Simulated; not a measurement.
# P8Ca2Ba2O16, a composed functional: a self-consistent calculation at fixed positions

Program: an electronic-structure code (development build), plane waves with its own PAW datasets. The cell is a slab in vacuum. It was generated, and needn't be a real material.

## Input

Lengths are in Å, energies in eV and positions fractional. Keys for the starting density, mixing and convergence are left out.

```yaml
crystal:
  lattice:
    - [9.901777, 0.0, 0.0]
    - [2.321062, -6.521269, 0.0]
    - [0.0, 0.0, 22.81255395]
  atoms:
    - { symbol: P, position: [0.265417, 0.903228, 0.4189077] }
    - { symbol: P, position: [0.905992, 0.316839, 0.5654834] }
    - { symbol: P, position: [0.449128, 0.438623, 0.38274031] }
    - { symbol: P, position: [0.077185, 0.930823, 0.52961803] }
    - { symbol: P, position: [0.535888, 0.0736, 0.48103253] }
    - { symbol: P, position: [0.138847, 0.555229, 0.62739814] }
    - { symbol: P, position: [0.813328, 0.734709, 0.46961893] }
    - { symbol: P, position: [0.442785, 0.174341, 0.60858678] }
    - { symbol: Ca, position: [0.172173, 0.390643, 0.47715456] }
    - { symbol: Ca, position: [0.818308, 0.862937, 0.615897] }
    - { symbol: Ba, position: [0.865555, 0.16108, 0.41614293] }
    - { symbol: Ba, position: [0.493767, 0.652452, 0.55226796] }
    - { symbol: O, position: [0.425053, 0.722407, 0.38153665] }
    - { symbol: O, position: [0.020592, 0.17948, 0.52465458] }
    - { symbol: O, position: [0.22379, 0.736331, 0.48641106] }
    - { symbol: O, position: [0.815117, 0.196921, 0.61488082] }
    - { symbol: O, position: [0.676998, 0.89783, 0.43092094] }
    - { symbol: O, position: [0.285876, 0.378002, 0.57419643] }
    - { symbol: O, position: [0.972468, 0.506256, 0.42292792] }
    - { symbol: O, position: [0.595974, 0.030023, 0.56415865] }
    - { symbol: O, position: [0.262011, 0.442325, 0.37762805] }
    - { symbol: O, position: [0.882069, 0.876003, 0.51875154] }
    - { symbol: O, position: [0.356369, 0.022428, 0.46994939] }
    - { symbol: O, position: [0.988963, 0.49622, 0.61532581] }
    - { symbol: O, position: [0.136159, 0.069318, 0.37260186] }
    - { symbol: O, position: [0.710472, 0.565271, 0.52238878] }
    - { symbol: O, position: [0.53148, 0.372433, 0.46777259] }
    - { symbol: O, position: [0.121091, 0.820681, 0.60805353] }
kpoints:
  mp_grid: { grid: [2, 3, 1], shift: [0.0, 0.0, 0.0] }
magnetization:
  spin_polarized: false
scf:
  occupations: { method: fermi_dirac }
  lower_state_search: "off"
hamiltonian:
  pseudopotentials: { kind: paw }
  xc: { exchange: { pbe: 0.17, slater: 0.83 }, correlation: pbe }
efield:
  axis: 3
  dipole_correction: true
basis:
  ecutwfc: 420
```

## Result

- Free energy: -29582.8389 eV per cell, -1056.5300 eV per atom (its zero depends on the PAW datasets)
- Energy extrapolated to zero smearing: -29582.6896 eV per cell
- Valence electrons: 176
- k-points at the start of the run: 4
- Spin: not polarised

Electrons near each atom are the smooth valence density's integral over a sphere (radii in Å: P 1.39, Ca 1.40, Ba 1.40, O 0.95). The spheres may overlap, only waves up to 11 Å⁻¹ are summed, and the values aren't ionic charges.

| Atom | Electrons |
|---|---|
| P 1 | 5.32 |
| P 2 | 6.03 |
| P 3 | 4.57 |
| P 4 | 5.65 |
| P 5 | 4.67 |
| P 6 | 5.28 |
| P 7 | 5.41 |
| P 8 | 4.70 |
| Ca 9 | 8.46 |
| Ca 10 | 8.45 |
| Ba 11 | 7.28 |
| Ba 12 | 7.50 |
| O 13 | 5.54 |
| O 14 | 6.02 |
| O 15 | 5.53 |
| O 16 | 5.53 |
| O 17 | 5.67 |
| O 18 | 5.57 |
| O 19 | 5.42 |
| O 20 | 5.59 |
| O 21 | 5.44 |
| O 22 | 5.63 |
| O 23 | 5.59 |
| O 24 | 5.66 |
| O 25 | 5.50 |
| O 26 | 5.53 |
| O 27 | 5.45 |
| O 28 | 5.55 |

Long-wave Fourier components of the smooth valence density, as its integral over the cell times exp(-iG·r), in electrons:

| h k l | d, Å | Re | Im |
|---|---|---|---|
| 0 0 1 | 22.813 | -152 | 4.12 |
| 0 0 2 | 11.406 | 93.2 | -5.97 |
| 1 0 0 | 9.329 | 12.0 | -6.97 |
| 1 0 1 | 8.634 | -20.4 | 13.6 |
| 1 0 -1 | 8.634 | 2.40 | -4.32 |
| 0 0 3 | 7.604 | -27.6 | 4.67 |
| 1 0 2 | 7.221 | 18.1 | -11.8 |
| 1 0 -2 | 7.221 | -14.5 | 12.7 |
| 0 1 0 | 6.521 | 1.09 | 0.79 |
| 1 1 0 | 6.457 | -2.68 | 11.2 |
| 0 1 1 | 6.270 | -4.07 | 0.16 |
| 0 1 -1 | 6.270 | 0.85 | -1.98 |
| 1 1 1 | 6.213 | -7.83 | -12.3 |
| 1 1 -1 | 6.213 | 14.6 | -4.17 |

This state isn't known to be the ground state.
